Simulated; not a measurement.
# Pr2Fe2Ge4, r2SCAN: a self-consistent calculation at fixed positions

Program: an electronic-structure code (development build), plane waves with its own PAW datasets. The cell is a known structure type with other elements put in, at an estimated volume. It was generated, and needn't be a real material.

## Input

Lengths are in Å, energies in eV and positions fractional. Keys for the starting density, mixing and convergence are left out.

```yaml
crystal:
  lattice:
    - [4.190931, 0.0, 0.0]
    - [2.095466, -8.702592, 0.0]
    - [0.0, 0.0, -4.102067]
  atoms:
    - { symbol: Pr, position: [0.1039, 0.7922, 0.75] }
    - { symbol: Pr, position: [0.8961, 0.2078, 0.25] }
    - { symbol: Fe, position: [0.7507, 0.4986, 0.75] }
    - { symbol: Fe, position: [0.2493, 0.5014, 0.25] }
    - { symbol: Ge, position: [0.4642, 0.0716, 0.75] }
    - { symbol: Ge, position: [0.5358, 0.9284, 0.25] }
    - { symbol: Ge, position: [0.32, 0.36, 0.75] }
    - { symbol: Ge, position: [0.68, 0.64, 0.25] }
kpoints:
  mp_grid: { grid: [5, 2, 5], shift: [0.0, 0.5, 0.0] }
magnetization:
  spin_polarized: false
scf:
  occupations: { method: methfessel_paxton, width: 0.0399 }
  lower_state_search: standard
hamiltonian:
  pseudopotentials: { kind: paw }
  xc: r2scan
basis:
  ecutwfc: 500
```

## Result

- Free energy: -40081.0441 eV per cell, -5010.1305 eV per atom (its zero depends on the PAW datasets)
- Energy extrapolated to zero smearing: -40081.0434 eV per cell
- Valence electrons: 114
- k-points at the start of the run: 15
- Spin: not polarised

Electrons near each atom are the smooth valence density's integral over a sphere (radii in Å: Pr 1.40, Fe 1.40, Ge 1.40). The spheres may overlap, only waves up to 11 Å⁻¹ are summed, and the values aren't ionic charges.

| Atom | Electrons |
|---|---|
| Pr 1 | 10.46 |
| Pr 2 | 10.46 |
| Fe 3 | 15.86 |
| Fe 4 | 15.86 |
| Ge 5 | 13.31 |
| Ge 6 | 13.31 |
| Ge 7 | 13.39 |
| Ge 8 | 13.39 |

Long-wave Fourier components of the smooth valence density, as its integral over the cell times exp(-iG·r), in electrons:

| h k l | d, Å | Re | Im |
|---|---|---|---|
| 0 1 0 | 8.703 | -17.7 | 0.00 |
| 0 2 0 | 4.351 | 22.7 | 0.00 |
| 1 0 0 | 4.074 | -18.7 | 0.00 |
| 1 1 0 | 4.074 | -18.7 | 0.00 |
| 0 1 1 | 3.711 | 12.4 | 0.00 |
| 0 1 -1 | 3.711 | -12.4 | 0.00 |
| 1 2 0 | 3.397 | -1.36 | 0.00 |
| 1 -1 0 | 3.397 | -1.36 | 0.00 |
| 0 2 1 | 2.985 | -9.70 | 0.00 |
| 0 2 -1 | 2.985 | 9.70 | 0.00 |
| 0 3 0 | 2.901 | -8.94 | 0.00 |
| 1 0 1 | 2.891 | 5.23 | 0.00 |
| 1 0 -1 | 2.891 | -5.23 | 0.00 |
| 1 1 1 | 2.891 | -5.23 | 0.00 |

This state isn't known to be the ground state.
